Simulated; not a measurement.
# F6Rb2KCr, r2SCAN: a self-consistent calculation at fixed positions

Program: an electronic-structure code (development build), plane waves with its own PAW datasets. The cell is strained, with displaced atoms. It was generated, and needn't be a real material.

## Input

Lengths are in Å, energies in eV and positions fractional. Keys for the starting density, mixing and convergence are left out.

```yaml
crystal:
  lattice:
    - [-0.00612, 4.503166, 4.501242]
    - [4.511848, -0.014795, 4.509917]
    - [4.502151, 4.502144, -0.005098]
  atoms:
    - { symbol: F, position: [0.769016, 0.226598, 0.240103] }
    - { symbol: F, position: [0.217161, 0.77497, 0.212414] }
    - { symbol: F, position: [0.220008, 0.757887, 0.804702] }
    - { symbol: F, position: [0.798447, 0.211774, 0.780384] }
    - { symbol: F, position: [0.21624, 0.231897, 0.769589] }
    - { symbol: F, position: [0.789384, 0.786914, 0.217659] }
    - { symbol: Rb, position: [0.264832, 0.246115, 0.237339] }
    - { symbol: Rb, position: [0.719431, 0.764119, 0.760557] }
    - { symbol: K, position: [0.520064, 0.484797, 0.487485] }
    - { symbol: Cr, position: [0.998894, 0.019793, 0.988807] }
kpoints:
  mp_grid: { grid: [4, 4, 4], shift: [0.5, 0.5, 0.5] }
magnetization:
  spin_polarized: false
scf:
  occupations: { method: fermi_dirac }
  lower_state_search: "off"
hamiltonian:
  pseudopotentials: { kind: paw }
  xc: r2scan
basis:
  ecutwfc: 500
```

## Result

- Free energy: -16350.1537 eV per cell, -1635.0154 eV per atom (its zero depends on the PAW datasets)
- Energy extrapolated to zero smearing: -16349.9515 eV per cell
- Valence electrons: 83
- k-points at the start of the run: 32
- Spin: not polarised

Electrons near each atom are the smooth valence density's integral over a sphere (radii in Å: F 0.96, Rb 1.40, K 1.40, Cr 1.40). The spheres may overlap, only waves up to 11 Å⁻¹ are summed, and the values aren't ionic charges.

| Atom | Electrons |
|---|---|
| F 1 | 6.72 |
| F 2 | 6.72 |
| F 3 | 6.71 |
| F 4 | 6.75 |
| F 5 | 6.73 |
| F 6 | 6.72 |
| Rb 7 | 7.44 |
| Rb 8 | 7.44 |
| K 9 | 7.94 |
| Cr 10 | 13.82 |

Long-wave Fourier components of the smooth valence density, as its integral over the cell times exp(-iG·r), in electrons:

| h k l | d, Å | Re | Im |
|---|---|---|---|
| 0 1 0 | 5.220 | 11.4 | -2.02 |
| 1 0 0 | 5.206 | 11.1 | 0.70 |
| 0 0 1 | 5.205 | 13.1 | -0.02 |
| 1 1 1 | 5.197 | 13.4 | -1.07 |
| 0 1 1 | 4.510 | 19.1 | 2.57 |
| 1 0 1 | 4.510 | 19.9 | -0.93 |
| 1 1 0 | 4.508 | 19.5 | 0.18 |
| 1 -1 0 | 3.195 | 13.5 | 2.36 |
| 0 1 -1 | 3.193 | 13.7 | 0.92 |
| 1 2 1 | 3.190 | 13.5 | 0.81 |
| 1 0 -1 | 3.187 | 13.7 | -3.40 |
| 2 1 1 | 3.183 | 15.0 | 0.47 |
| 1 1 2 | 3.183 | 14.5 | 2.94 |
| 1 -1 1 | 2.725 | -1.88 | 2.79 |

This state isn't known to be the ground state.
